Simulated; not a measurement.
# B6Fe6Ho3, BLYP: a self-consistent calculation at fixed positions

Program: an electronic-structure code (development build), plane waves with its own PAW datasets. The cell is a slab in vacuum. It was generated, and needn't be a real material.

## Input

Lengths are in Å, energies in eV and positions fractional. Keys for the starting density, mixing and convergence are left out.

```yaml
crystal:
  lattice:
    - [3.493122, 0.0, 0.0]
    - [-0.092263, -3.488581, 0.0]
    - [0.0, 0.0, 29.45637417]
  atoms:
    - { symbol: B, position: [0.479542, 0.474663, 0.28856233] }
    - { symbol: B, position: [0.032477, 0.071029, 0.44334095] }
    - { symbol: B, position: [0.489553, 0.608701, 0.5899189] }
    - { symbol: B, position: [0.855233, 0.030042, 0.37486225] }
    - { symbol: B, position: [0.506223, 0.590602, 0.52741937] }
    - { symbol: B, position: [0.98504, 0.133236, 0.67565281] }
    - { symbol: Fe, position: [0.522124, 0.997624, 0.33342931] }
    - { symbol: Fe, position: [0.892805, 0.516147, 0.47996847] }
    - { symbol: Fe, position: [0.529181, 0.107248, 0.62888499] }
    - { symbol: Fe, position: [0.847739, 0.523163, 0.32314658] }
    - { symbol: Fe, position: [0.454386, 0.947945, 0.48251063] }
    - { symbol: Fe, position: [0.011015, 0.602765, 0.63939442] }
    - { symbol: Ho, position: [0.476691, 0.452481, 0.40471714] }
    - { symbol: Ho, position: [0.03165, 0.132057, 0.5578082] }
    - { symbol: Ho, position: [0.501227, 0.58, 0.71143767] }
kpoints:
  mp_grid: { grid: [5, 5, 1], shift: [0.0, 0.5, 0.0] }
magnetization:
  spin_polarized: false
scf:
  occupations: { method: fermi_dirac }
  lower_state_search: "off"
hamiltonian:
  pseudopotentials: { kind: paw }
  xc: blyp
efield:
  axis: 3
  dipole_correction: true
basis:
  ecutwfc: 420
```

## Result

- Free energy: -61880.2600 eV per cell, -4125.3507 eV per atom (its zero depends on the PAW datasets)
- Energy extrapolated to zero smearing: -61879.2083 eV per cell
- Valence electrons: 177
- k-points at the start of the run: 13
- Spin: not polarised

Electrons near each atom are the smooth valence density's integral over a sphere (radii in Å: B 1.15, Fe 1.40, Ho 1.40). The spheres may overlap, only waves up to 11 Å⁻¹ are summed, and the values aren't ionic charges.

| Atom | Electrons |
|---|---|
| B 1 | 3.16 |
| B 2 | 3.15 |
| B 3 | 3.08 |
| B 4 | 3.43 |
| B 5 | 3.28 |
| B 6 | 3.01 |
| Fe 7 | 16.90 |
| Fe 8 | 16.58 |
| Fe 9 | 16.38 |
| Fe 10 | 16.78 |
| Fe 11 | 16.68 |
| Fe 12 | 16.40 |
| Ho 13 | 19.48 |
| Ho 14 | 19.35 |
| Ho 15 | 19.11 |

Long-wave Fourier components of the smooth valence density, as its integral over the cell times exp(-iG·r), in electrons:

| h k l | d, Å | Re | Im |
|---|---|---|---|
| 0 0 1 | 29.456 | -122 | 6.59 |
| 0 0 2 | 14.728 | 16.2 | -1.65 |
| 0 0 3 | 9.819 | 38.4 | -5.34 |
| 0 0 4 | 7.364 | -16.0 | 2.14 |
| 0 0 5 | 5.891 | -24.2 | 1.69 |
| 0 0 6 | 4.909 | 29.5 | 9.56 |
| 0 0 7 | 4.208 | -9.32 | -26.0 |
| 0 0 8 | 3.682 | -1.87 | 20.5 |
| 1 0 0 | 3.492 | -22.8 | 13.6 |
| 0 1 0 | 3.489 | -17.9 | -2.06 |
| 1 0 1 | 3.468 | 18.9 | -1.95 |
| 1 0 -1 | 3.468 | -2.22 | -11.5 |
| 0 1 1 | 3.464 | 1.16 | 5.26 |
| 0 1 -1 | 3.464 | 8.35 | 7.67 |

This state isn't known to be the ground state.
